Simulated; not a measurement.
# I2O2Eu2, PBE0: a self-consistent calculation at fixed positions

Program: an electronic-structure code (development build), plane waves with its own PAW datasets. The cell is a known structure type with other elements put in, at an estimated volume. It was generated, and needn't be a real material.

## Input

Lengths are in Å, energies in eV and positions fractional. Keys for the starting density, mixing and convergence are left out.

```yaml
crystal:
  lattice:
    - [4.412114, 0.0, 0.0]
    - [0.0, 4.412114, 0.0]
    - [0.0, 0.0, 7.478534]
  atoms:
    - { symbol: I, position: [0.0, 0.5, 0.635] }
    - { symbol: I, position: [0.5, 0.0, 0.365] }
    - { symbol: O, position: [0.0, 0.0, 0.0] }
    - { symbol: O, position: [0.5, 0.5, 0.0] }
    - { symbol: Eu, position: [0.0, 0.5, 0.18], spin: 7.0 }
    - { symbol: Eu, position: [0.5, 0.0, 0.82], spin: 7.0 }
kpoints:
  mp_grid: { grid: [4, 4, 3], shift: [0, 0, 0] }
magnetization:
  spin_polarized: true
scf:
  occupations: { method: fermi_dirac }
hamiltonian:
  pseudopotentials: { kind: paw }
  xc: pbe0
basis:
  ecutwfc: 420
```

## Result

- Free energy: -33708.6389 eV per cell, -5618.1065 eV per atom (its zero depends on the PAW datasets)
- Energy extrapolated to zero smearing: -33708.6387 eV per cell
- Valence electrons: 80
- k-points at the start of the run: 12
- Spin: collinear
- Total spin moment of the cell: about 12.0 μB

Electrons near each atom are the smooth valence density's integral over a sphere (radii in Å: I 1.40, O 0.95, Eu 1.40). The spheres may overlap, only waves up to 11 Å⁻¹ are summed, and the values aren't ionic charges. The spin moments are the program's own, from other spheres that don't overlap.

| Atom | Electrons | Spin moment, μB |
|---|---|---|
| I 1 | 15.18 | -0.03 |
| I 2 | 15.18 | -0.03 |
| O 3 | 5.57 | -0.16 |
| O 4 | 5.57 | -0.16 |
| Eu 5 | 14.38 | 6.07 |
| Eu 6 | 14.38 | 6.07 |

Long-wave Fourier components of the smooth valence density, as its integral over the cell times exp(-iG·r), in electrons:

| h k l | d, Å | Re | Im |
|---|---|---|---|
| 0 0 1 | 7.479 | 4.11 | 0.00 |
| 0 1 1 | 3.800 | 0.00 | 2.34 |
| 0 1 -1 | 3.800 | 0.00 | -2.34 |
| 1 0 1 | 3.800 | 0.00 | -2.34 |
| 1 0 -1 | 3.800 | 0.00 | 2.34 |
| 0 0 2 | 3.739 | -6.86 | 0.00 |
| 1 1 0 | 3.120 | -31.1 | 0.00 |
| 1 -1 0 | 3.120 | -31.1 | 0.00 |
| 1 1 1 | 2.879 | 14.1 | 0.00 |
| 1 1 -1 | 2.879 | 14.1 | 0.00 |
| 1 -1 1 | 2.879 | 14.1 | 0.00 |
| 1 -1 -1 | 2.879 | 14.1 | 0.00 |
| 0 1 2 | 2.853 | 0.00 | 33.2 |
| 0 1 -2 | 2.853 | 0.00 | -33.2 |

This state isn't known to be the ground state.
